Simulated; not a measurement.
# Bi2Hg2Tb2, PBE +U with spin-orbit coupling: a self-consistent calculation at fixed positions

Program: an electronic-structure code (development build), plane waves with its own PAW datasets. The cell is a known structure type with other elements put in, at an estimated volume. It was generated, and needn't be a real material.

## Input

Lengths are in Å, energies in eV and positions fractional. Keys for the starting density, mixing and convergence are left out.

```yaml
crystal:
  lattice:
    - [4.910428, 0.0, 0.0]
    - [-2.455214, 4.252559, 0.0]
    - [0.0, 0.0, 8.194786]
  atoms:
    - { symbol: Bi, position: [0.3333, 0.6667, 0.25] }
    - { symbol: Bi, position: [0.6666, 0.3333, 0.75] }
    - { symbol: Hg, position: [0.3333, 0.6667, 0.75] }
    - { symbol: Hg, position: [0.6666, 0.3333, 0.25] }
    - { symbol: Tb, position: [0.0, 0.0, 0.0] }
    - { symbol: Tb, position: [0.0, 0.0, 0.5] }
kpoints:
  mp_grid: { grid: [4, 4, 3], shift: [0.0, 0.0, 0.0] }
magnetization:
  noncollinear: true
  spin_orbit: true
scf:
  occupations: { method: fermi_dirac }
hamiltonian:
  pseudopotentials: { kind: paw_fr }
  xc: pbe
  hubbard:
    projectors: all-electron-ortho-atomic
    sites: [{ species: Hg, l: d, u: 9.32, j: 0.75 }]
basis:
  ecutwfc: 420
```

## Result

- Free energy: -72488.3189 eV per cell, -12081.3865 eV per atom (its zero depends on the PAW datasets)
- Energy extrapolated to zero smearing: -72487.7828 eV per cell
- Valence electrons: 108
- k-points at the start of the run: 14
- Spin: spinor wavefunctions, with every site's spin moment under 0.01 μB

Electrons near each atom are the smooth valence density's integral over a sphere (radii in Å: Bi 1.40, Hg 1.40, Tb 1.40). The spheres may overlap, only waves up to 11 Å⁻¹ are summed, and the values aren't ionic charges.

| Atom | Electrons |
|---|---|
| Bi 1 | 13.01 |
| Bi 2 | 13.01 |
| Hg 3 | 18.75 |
| Hg 4 | 18.75 |
| Tb 5 | 16.77 |
| Tb 6 | 16.77 |

Eigenvalues of the Hubbard occupation matrices (spin and orbital together):

- Hg 3 5d: 0.99 0.99 0.99 0.99 0.99 0.99 0.99 0.99 1.00 1.00
- Hg 4 5d: 0.99 0.99 0.99 0.99 0.99 0.99 0.99 0.99 1.00 1.00

Long-wave Fourier components of the smooth valence density, as its integral over the cell times exp(-iG·r), in electrons:

| h k l | d, Å | Re | Im |
|---|---|---|---|
| 0 1 0 | 4.253 | 2.41 | 0.00 |
| 1 0 0 | 4.253 | 2.39 | -0.01 |
| 1 -1 0 | 4.253 | 2.39 | -0.01 |
| 0 0 2 | 4.097 | -23.3 | 0.00 |
| 0 1 1 | 3.775 | -8.48 | 0.00 |
| 0 1 -1 | 3.775 | 8.48 | 0.00 |
| 1 0 1 | 3.775 | 8.48 | 0.00 |
| 1 0 -1 | 3.775 | -8.48 | 0.00 |
| 1 -1 1 | 3.775 | -8.48 | 0.00 |
| 1 -1 -1 | 3.775 | 8.48 | 0.00 |
| 0 1 2 | 2.951 | 43.0 | 0.00 |
| 0 1 -2 | 2.951 | 43.0 | 0.00 |
| 1 0 2 | 2.951 | 43.0 | 0.01 |
| 1 0 -2 | 2.951 | 43.0 | 0.01 |

A later search on this cell and these settings reached a lower state, so the state above isn't the ground state. An open f shell has many self-consistent states, and a run often ends in a higher one.
